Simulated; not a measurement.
# Cu3AsSe4, a composed functional: a self-consistent calculation at fixed positions

Program: an electronic-structure code (development build), plane waves with its own PAW datasets. The cell is a known structure type with other elements put in, at an estimated volume. It was generated, and needn't be a real material.

## Input

Lengths are in Å, energies in eV and positions fractional. Keys for the starting density, mixing and convergence are left out.

```yaml
crystal:
  lattice:
    - [0.0, 5.554606, 0.0]
    - [5.554606, 0.0, 0.0]
    - [2.777303, 2.777303, -5.534099]
  atoms:
    - { symbol: Cu, position: [0.5, 0.5, 0.0] }
    - { symbol: As, position: [0.0, 0.0, 0.0] }
    - { symbol: Se, position: [0.61081, 0.61081, 0.26258] }
    - { symbol: Se, position: [0.38919, 0.87339, 0.73742] }
    - { symbol: Se, position: [0.12661, 0.12661, 0.26258] }
    - { symbol: Se, position: [0.87339, 0.38919, 0.73742] }
    - { symbol: Cu, position: [0.75, 0.25, 0.5] }
    - { symbol: Cu, position: [0.25, 0.75, 0.5] }
kpoints:
  mp_grid: { grid: [4, 4, 3], shift: [0.0, 0.0, 0.5] }
magnetization:
  spin_polarized: false
scf:
  occupations: { method: fermi_dirac, width: 0.0195 }
  lower_state_search: "off"
hamiltonian:
  pseudopotentials: { kind: paw }
  xc: { exchange: { pbe: 0.3, rpbe: 0.7 }, correlation: pbe }
basis:
  ecutwfc: 420
```

## Result

- Free energy: -46640.9435 eV per cell, -5830.1179 eV per atom (its zero depends on the PAW datasets)
- Energy extrapolated to zero smearing: -46640.9404 eV per cell
- Valence electrons: 136
- k-points at the start of the run: 17
- Spin: not polarised

Electrons near each atom are the smooth valence density's integral over a sphere (radii in Å: Cu 1.40, As 1.40, Se 1.40). The spheres may overlap, only waves up to 11 Å⁻¹ are summed, and the values aren't ionic charges.

| Atom | Electrons |
|---|---|
| Cu 1 | 18.62 |
| As 2 | 13.93 |
| Se 3 | 15.11 |
| Se 4 | 15.11 |
| Se 5 | 15.11 |
| Se 6 | 15.11 |
| Cu 7 | 18.72 |
| Cu 8 | 18.72 |

Long-wave Fourier components of the smooth valence density, as its integral over the cell times exp(-iG·r), in electrons:

| h k l | d, Å | Re | Im |
|---|---|---|---|
| 0 0 1 | 5.534 | -8.85 | 0.00 |
| 0 1 0 | 4.965 | -6.34 | 0.00 |
| 0 1 1 | 4.965 | -6.34 | 0.00 |
| 1 0 0 | 4.965 | -6.34 | 0.00 |
| 1 0 1 | 4.965 | -6.34 | 0.00 |
| 1 1 1 | 3.928 | -4.58 | 0.00 |
| 1 -1 0 | 3.928 | -4.59 | 0.00 |
| 1 1 0 | 3.203 | 55.3 | -45.0 |
| 1 1 2 | 3.203 | 55.3 | 45.0 |
| 1 -1 1 | 3.203 | 55.3 | -45.0 |
| 1 -1 -1 | 3.203 | 55.3 | 45.0 |
| 0 1 2 | 3.073 | -3.00 | 0.00 |
| 0 1 -1 | 3.073 | -3.00 | 0.00 |
| 1 0 2 | 3.073 | -3.00 | 0.00 |

This state isn't known to be the ground state.
